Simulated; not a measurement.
# Ti3O12Sr4, r2SCAN +U: a self-consistent calculation at fixed positions

Program: an electronic-structure code (development build), plane waves with its own PAW datasets. The cell is a crystal's, with a point defect. It was generated, and needn't be a real material.

## Input

Lengths are in Å, energies in eV and positions fractional. Keys for the starting density, mixing and convergence are left out.

```yaml
crystal:
  lattice:
    - [3.8752869, 3.8752869, 0.0]
    - [-3.8752869, 3.8752869, 0.0]
    - [0.0, 0.0, 7.7505738]
  atoms:
    - { symbol: Ti, position: [0.0, 0.0, 0.509822418] }
    - { symbol: Ti, position: [0.51066535, 0.51066834, 0.0] }
    - { symbol: Ti, position: [0.5, 0.5, 0.5] }
    - { symbol: O, position: [0.261888626, 0.738111374, 0.0], spin: 1.0 }
    - { symbol: O, position: [0.25, 0.75, 0.5] }
    - { symbol: O, position: [0.738111374, 0.261888626, 0.0], spin: 1.0 }
    - { symbol: O, position: [0.75, 0.25, 0.5] }
    - { symbol: O, position: [0.261888626, 0.261888626, 0.0], spin: 1.0 }
    - { symbol: O, position: [0.25, 0.25, 0.5] }
    - { symbol: O, position: [0.738111374, 0.738111374, 0.0] }
    - { symbol: O, position: [0.75, 0.75, 0.5] }
    - { symbol: O, position: [0.0, 0.0, 0.261888626], spin: 1.0 }
    - { symbol: O, position: [0.0, 0.0, 0.738111374] }
    - { symbol: O, position: [0.5, 0.5, 0.25] }
    - { symbol: O, position: [0.5, 0.5, 0.75] }
    - { symbol: Sr, position: [0.5, 0.0, 0.25] }
    - { symbol: Sr, position: [0.5, 0.0, 0.75] }
    - { symbol: Sr, position: [0.0, 0.5, 0.25] }
    - { symbol: Sr, position: [0.0, 0.5, 0.75] }
kpoints:
  mp_grid: { grid: [4, 4, 3], shift: [0.0, 0.0, 0.5] }
magnetization:
  spin_polarized: true
scf:
  occupations: { method: fermi_dirac }
hamiltonian:
  pseudopotentials: { kind: paw }
  xc: r2scan
  hubbard:
    projectors: all-electron-ortho-atomic
    sites: [{ species: O, l: p, u_eff: 6.53 }]
basis:
  ecutwfc: 500
```

## Result

- Free energy: -28552.8340 eV per cell, -1502.7807 eV per atom (its zero depends on the PAW datasets)
- Energy extrapolated to zero smearing: -28552.8340 eV per cell
- Valence electrons: 148
- k-points at the start of the run: 26 (the crystal's symmetry wasn't imposed)
- Spin: collinear
- Total spin moment of the cell: about 4.0 μB

Electrons near each atom are the smooth valence density's integral over a sphere (radii in Å: Ti 1.40, O 0.95, Sr 1.40). The spheres may overlap, only waves up to 11 Å⁻¹ are summed, and the values aren't ionic charges. The spin moments are the program's own, from other spheres that don't overlap.

| Atom | Electrons | Spin moment, μB |
|---|---|---|
| Ti 1 | 12.40 | -0.04 |
| Ti 2 | 12.85 | -0.21 |
| Ti 3 | 12.00 | 0.00 |
| O 4 | 5.58 | 0.72 |
| O 5 | 5.88 | 0.00 |
| O 6 | 5.58 | 0.73 |
| O 7 | 5.88 | 0.01 |
| O 8 | 5.55 | 0.78 |
| O 9 | 5.88 | 0.01 |
| O 10 | 5.69 | 0.51 |
| O 11 | 5.88 | 0.00 |
| O 12 | 5.55 | 0.75 |
| O 13 | 5.79 | 0.13 |
| O 14 | 5.89 | 0.01 |
| O 15 | 5.89 | 0.00 |
| Sr 16 | 8.01 | 0.00 |
| Sr 17 | 8.01 | 0.00 |
| Sr 18 | 8.01 | 0.00 |
| Sr 19 | 8.01 | 0.00 |

Long-wave Fourier components of the smooth valence density, as its integral over the cell times exp(-iG·r), in electrons:

| h k l | d, Å | Re | Im |
|---|---|---|---|
| 0 0 1 | 7.751 | -12.0 | 0.80 |
| 0 1 0 | 5.481 | -11.5 | 0.71 |
| 1 0 0 | 5.481 | -11.5 | 0.72 |
| 0 1 1 | 4.475 | -11.4 | 1.40 |
| 0 1 -1 | 4.475 | -11.3 | -0.07 |
| 1 0 1 | 4.475 | -11.4 | 1.43 |
| 1 0 -1 | 4.475 | -11.4 | -0.06 |
| 1 1 0 | 3.875 | 22.1 | -1.14 |
| 0 0 2 | 3.875 | 21.5 | -1.02 |
| 1 -1 0 | 3.875 | 22.3 | 0.01 |
| 1 1 1 | 3.466 | -8.30 | -0.39 |
| 1 1 -1 | 3.466 | -8.27 | -1.75 |
| 1 -1 1 | 3.466 | -8.09 | 0.69 |
| 1 -1 -1 | 3.466 | -8.06 | -0.67 |

This state isn't known to be the ground state.
